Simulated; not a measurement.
# Pa, a composed functional: a self-consistent calculation at fixed positions

Program: an electronic-structure code (development build), plane waves with its own PAW datasets. The cell is a known structure type with other elements put in, then strained and with its atoms displaced. It was generated, and needn't be a real material.

## Input

Lengths are in Å, energies in eV and positions fractional. Keys for the starting density, mixing and convergence are left out.

```yaml
crystal:
  lattice:
    - [0.022284, 2.36832, 2.375192]
    - [2.380301, 0.012243, 2.385233]
    - [2.366128, 2.364188, 0.026416]
  atoms:
    - { symbol: Pa, position: [0.918606, 0.954983, 0.142276] }
kpoints:
  mp_grid: { grid: [7, 7, 7], shift: [0.5, 0.0, 0.0] }
magnetization:
  spin_polarized: false
scf:
  occupations: { method: methfessel_paxton, width: 0.1655 }
  lower_state_search: "off"
hamiltonian:
  pseudopotentials: { kind: paw }
  xc: { exchange: b88, correlation: pbe }
basis:
  ecutwfc: 420
```

## Result

- Free energy: -13699.5267 eV per cell, -13699.5267 eV per atom (its zero depends on the PAW datasets)
- Energy extrapolated to zero smearing: -13699.5264 eV per cell
- Valence electrons: 13
- k-points at the start of the run: 172
- Spin: not polarised

Electrons near each atom are the smooth valence density's integral over a sphere (radii in Å: Pa 1.40). The spheres may overlap, only waves up to 11 Å⁻¹ are summed, and the values aren't ionic charges.

| Atom | Electrons |
|---|---|
| Pa 1 | 9.91 |

Long-wave Fourier components of the smooth valence density, as its integral over the cell times exp(-iG·r), in electrons:

| h k l | d, Å | Re | Im |
|---|---|---|---|
| 1 1 1 | 2.752 | 3.90 | -0.39 |
| 0 1 0 | 2.733 | 3.71 | 1.08 |
| 1 0 0 | 2.718 | 3.32 | 1.86 |
| 0 0 1 | 2.711 | 2.38 | -2.96 |
| 1 1 0 | 2.367 | 1.90 | 1.94 |
| 0 1 1 | 2.362 | 2.21 | -1.55 |
| 1 0 1 | 2.360 | 2.50 | -1.01 |
| 1 2 1 | 1.685 | 0.75 | 0.14 |
| 2 1 1 | 1.677 | 0.68 | 0.30 |
| 1 1 2 | 1.672 | 0.40 | -0.61 |
| 1 -1 0 | 1.667 | 0.70 | 0.16 |
| 0 1 -1 | 1.665 | 0.27 | 0.65 |
| 1 0 -1 | 1.659 | 0.12 | 0.69 |
| 2 2 1 | 1.436 | 0.06 | 0.05 |

This state isn't known to be the ground state.
